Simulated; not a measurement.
# Co2F6, PBEsol: a self-consistent calculation at fixed positions

Program: an electronic-structure code (development build), plane waves with its own PAW datasets. The cell is a known structure type with other elements put in, at an estimated volume. It was generated, and needn't be a real material.

## Input

Lengths are in Å, energies in eV and positions fractional. Keys for the starting density, mixing and convergence are left out.

```yaml
crystal:
  lattice:
    - [4.844575, 0.0, 0.0]
    - [-2.422288, 1.398511, 4.484665]
    - [2.422288, -4.195532, 0.0]
  atoms:
    - { symbol: Co, position: [0.0, 0.0, 0.0], spin: 3, spin_axis: [0.75593, -0.65466, 0.0] }
    - { symbol: Co, position: [0.5, 0.5, 0.5], spin: 3, spin_axis: [0.0, 1.0, 0.0] }
    - { symbol: F, position: [0.1092, 0.25, 0.75] }
    - { symbol: F, position: [0.75, 0.25, 0.3908] }
    - { symbol: F, position: [0.3908, 0.25, 0.1092] }
    - { symbol: F, position: [0.8908, 0.75, 0.25] }
    - { symbol: F, position: [0.25, 0.75, 0.6092] }
    - { symbol: F, position: [0.6092, 0.75, 0.8908] }
kpoints:
  mp_grid: { grid: [5, 4, 5], shift: [0.5, 0.0, 0.5] }
magnetization:
  noncollinear: true
  spin_orbit: false
scf:
  occupations: { method: fermi_dirac }
hamiltonian:
  pseudopotentials: { kind: paw }
  xc: pbesol
total_charge: 2
basis:
  ecutwfc: 420
```

## Result

- Free energy: -14992.9560 eV per cell, -1874.1195 eV per atom (its zero depends on the PAW datasets)
- Energy extrapolated to zero smearing: -14992.9057 eV per cell
- Valence electrons: 74
- k-points at the start of the run: 33
- Spin: spinor wavefunctions
- Total spin moment of the cell: about (0.0, 0.0, 0.0) μB

Electrons near each atom are the smooth valence density's integral over a sphere (radii in Å: Co 1.39, F 0.96). The spheres may overlap, only waves up to 11 Å⁻¹ are summed, and the values aren't ionic charges. The spin moments are the program's own, under a smooth weight round each atom that overlaps its neighbours', so an atom can show some of a neighbour's spin and they needn't add up to the total.

| Atom | Electrons | Spin moment (x, y, z), μB |
|---|---|---|
| Co 1 | 16.81 | 1.26, -2.75, 0.00 |
| Co 2 | 16.81 | -1.26, 2.75, 0.00 |
| F 3 | 6.54 | 0.00, 0.00, 0.00 |
| F 4 | 6.54 | 0.00, 0.00, 0.00 |
| F 5 | 6.54 | 0.00, 0.00, 0.00 |
| F 6 | 6.54 | 0.00, 0.00, 0.00 |
| F 7 | 6.54 | 0.00, 0.00, 0.00 |
| F 8 | 6.54 | 0.00, 0.00, 0.00 |

Long-wave Fourier components of the smooth valence density, as its integral over the cell times exp(-iG·r), in electrons:

| h k l | d, Å | Re | Im |
|---|---|---|---|
| 0 1 -1 | 3.560 | 29.0 | 0.00 |
| 1 0 1 | 3.560 | 29.0 | 0.00 |
| 1 -1 0 | 3.560 | 29.0 | 0.00 |
| 1 1 0 | 2.624 | 19.9 | 0.00 |
| 1 -2 1 | 2.624 | 19.9 | 0.00 |
| 0 1 1 | 2.624 | 19.9 | 0.00 |
| 2 -1 1 | 2.422 | 7.95 | 0.00 |
| 1 0 -1 | 2.422 | 7.95 | 0.00 |
| 1 -1 2 | 2.422 | 7.95 | 0.00 |
| 0 2 0 | 2.242 | -5.68 | 0.00 |
| 1 0 2 | 2.131 | -21.0 | 0.00 |
| 1 1 -1 | 2.131 | -21.0 | 0.00 |
| 1 -2 2 | 2.131 | 21.0 | 0.00 |
| 1 -1 -1 | 2.131 | 21.0 | 0.00 |

This state isn't known to be the ground state.
